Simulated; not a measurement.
# PtZn, a composed functional: a self-consistent calculation at fixed positions

Program: an electronic-structure code (development build), plane waves with its own PAW datasets. The cell is a known structure type with other elements put in, at an estimated volume. It was generated, and needn't be a real material.

## Input

Lengths are in Å, energies in eV and positions fractional. Keys for the starting density, mixing and convergence are left out.

```yaml
crystal:
  lattice:
    - [3.063101, 0.0, 0.0]
    - [0.0, 3.063101, 0.0]
    - [0.0, 0.0, 3.063101]
  atoms:
    - { symbol: Pt, position: [0.0, 0.0, 0.0] }
    - { symbol: Zn, position: [0.5, 0.5, 0.5] }
kpoints:
  mp_grid: { grid: [4, 4, 4], shift: [0, 0, 0] }
magnetization:
  spin_polarized: false
scf:
  occupations: { method: fermi_dirac }
hamiltonian:
  pseudopotentials: { kind: paw }
  xc:
    exchange: pbe
    correlation: pbe
    exx: { coeff: 0.196, omega: 0.258 }
basis:
  ecutwfc: 420
```

## Result

The hybrid ran on the mesh above. Its free energy and density were then corrected to a 6×6×6 mesh, by adding the change that a PBE run showed between the two meshes.

- Free energy: -15844.8244 eV per cell, -7922.4122 eV per atom (its zero depends on the PAW datasets)
- Valence electrons: 30
- k-points at the start of the run: 10
- Spin: not polarised

Electrons near each atom are the smooth valence density's integral over a sphere (radii in Å: Pt 1.40, Zn 1.40). The spheres may overlap, only waves up to 11 Å⁻¹ are summed, and the values aren't ionic charges.

| Atom | Electrons |
|---|---|
| Pt 1 | 17.12 |
| Zn 2 | 11.49 |

Long-wave Fourier components of the smooth valence density, as the integral over the cell of the density times exp(-iG·r), in electrons:

| h k l | d, Å | Re | Im |
|---|---|---|---|
| 0 0 1 | 3.063 | 2.55 | 0.00 |
| 0 1 0 | 3.063 | 2.55 | 0.00 |
| 1 0 0 | 3.063 | 2.55 | 0.00 |
| 0 1 1 | 2.166 | 14.1 | 0.00 |
| 0 1 -1 | 2.166 | 14.1 | 0.00 |
| 1 0 1 | 2.166 | 14.1 | 0.00 |
| 1 0 -1 | 2.166 | 14.1 | 0.00 |
| 1 1 0 | 2.166 | 14.1 | 0.00 |
| 1 -1 0 | 2.166 | 14.1 | 0.00 |
| 1 1 1 | 1.768 | -0.75 | 0.00 |
| 1 1 -1 | 1.768 | -0.75 | 0.00 |
| 1 -1 1 | 1.768 | -0.75 | 0.00 |
| 1 -1 -1 | 1.768 | -0.75 | 0.00 |
| 0 0 2 | 1.532 | 8.54 | 0.00 |

This state isn't known to be the ground state.
